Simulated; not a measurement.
# Pu2P2, PBE +U: a self-consistent calculation at fixed positions

Program: an electronic-structure code (development build), plane waves with its own PAW datasets. The cell is a known structure type with other elements put in, at an estimated volume. It was generated, and needn't be a real material.

## Input

Lengths are in Å, energies in eV and positions fractional. Keys for the starting density, mixing and convergence are left out.

```yaml
crystal:
  lattice:
    - [5.85224478, 2.92612239, 2.92612239]
    - [2.92612239, 5.85224478, 2.92612239]
    - [2.92612239, 2.92612239, 5.85224478]
  atoms:
    - { symbol: Pu, position: [0.0, 0.0, 0.0], spin: 5.0 }
    - { symbol: Pu, position: [0.5, 0.5, 0.5], spin: 5.0 }
    - { symbol: P, position: [0.25, 0.25, 0.25] }
    - { symbol: P, position: [0.75, 0.75, 0.75] }
kpoints:
  mp_grid: { grid: [5, 5, 5], shift: [0.5, 0.5, 0.5] }
magnetization:
  spin_polarized: true
scf:
  occupations: { method: gaussian, width: 0.0261 }
hamiltonian:
  pseudopotentials: { kind: paw }
  xc: pbe
  hubbard:
    projectors: all-electron-ortho-atomic
    sites: [{ species: Pu, l: f, u_eff: 2.19 }]
basis:
  ecutwfc: 420
```

## Result

- Free energy: -31658.2059 eV per cell, -7914.5515 eV per atom (its zero depends on the PAW datasets)
- Energy extrapolated to zero smearing: -31658.2058 eV per cell
- Valence electrons: 42
- k-points at the start of the run: 63 (the crystal's symmetry wasn't imposed)
- Spin: collinear
- Total spin moment of the cell: about 9.9 μB

Electrons near each atom are the smooth valence density's integral over a sphere (radii in Å: Pu 1.40, P 1.39). The spheres may overlap, only waves up to 11 Å⁻¹ are summed, and the values aren't ionic charges. The spin moments are the program's own, from other spheres that don't overlap.

| Atom | Electrons | Spin moment, μB |
|---|---|---|
| Pu 1 | 13.16 | 4.75 |
| Pu 2 | 13.16 | 4.75 |
| P 3 | 4.61 | -0.15 |
| P 4 | 4.61 | -0.15 |

Long-wave Fourier components of the smooth valence density, as the integral over the cell of the density times exp(-iG·r), in electrons:

| h k l | d, Å | Re | Im |
|---|---|---|---|
| 2 2 2 | 3.379 | 12.4 | 0.00 |
| 0 1 1 | 3.379 | 12.4 | 0.00 |
| 1 0 1 | 3.379 | 12.4 | 0.00 |
| 1 1 0 | 3.379 | 12.4 | 0.00 |
| 1 1 2 | 2.926 | 17.8 | 0.00 |
| 1 2 1 | 2.926 | 17.9 | 0.00 |
| 2 1 1 | 2.926 | 17.8 | 0.00 |
| 0 1 -1 | 2.069 | 8.47 | 0.00 |
| 1 0 -1 | 2.069 | 8.49 | 0.00 |
| 1 -1 0 | 2.069 | 8.47 | 0.00 |
| 2 3 3 | 2.069 | 8.46 | 0.00 |
| 3 3 2 | 2.069 | 8.46 | 0.00 |
| 3 2 3 | 2.069 | 8.51 | 0.00 |
| 1 2 3 | 1.764 | 4.92 | 0.00 |

This state isn't known to be the ground state. An open f shell has many self-consistent states, and a run often ends in a higher one.
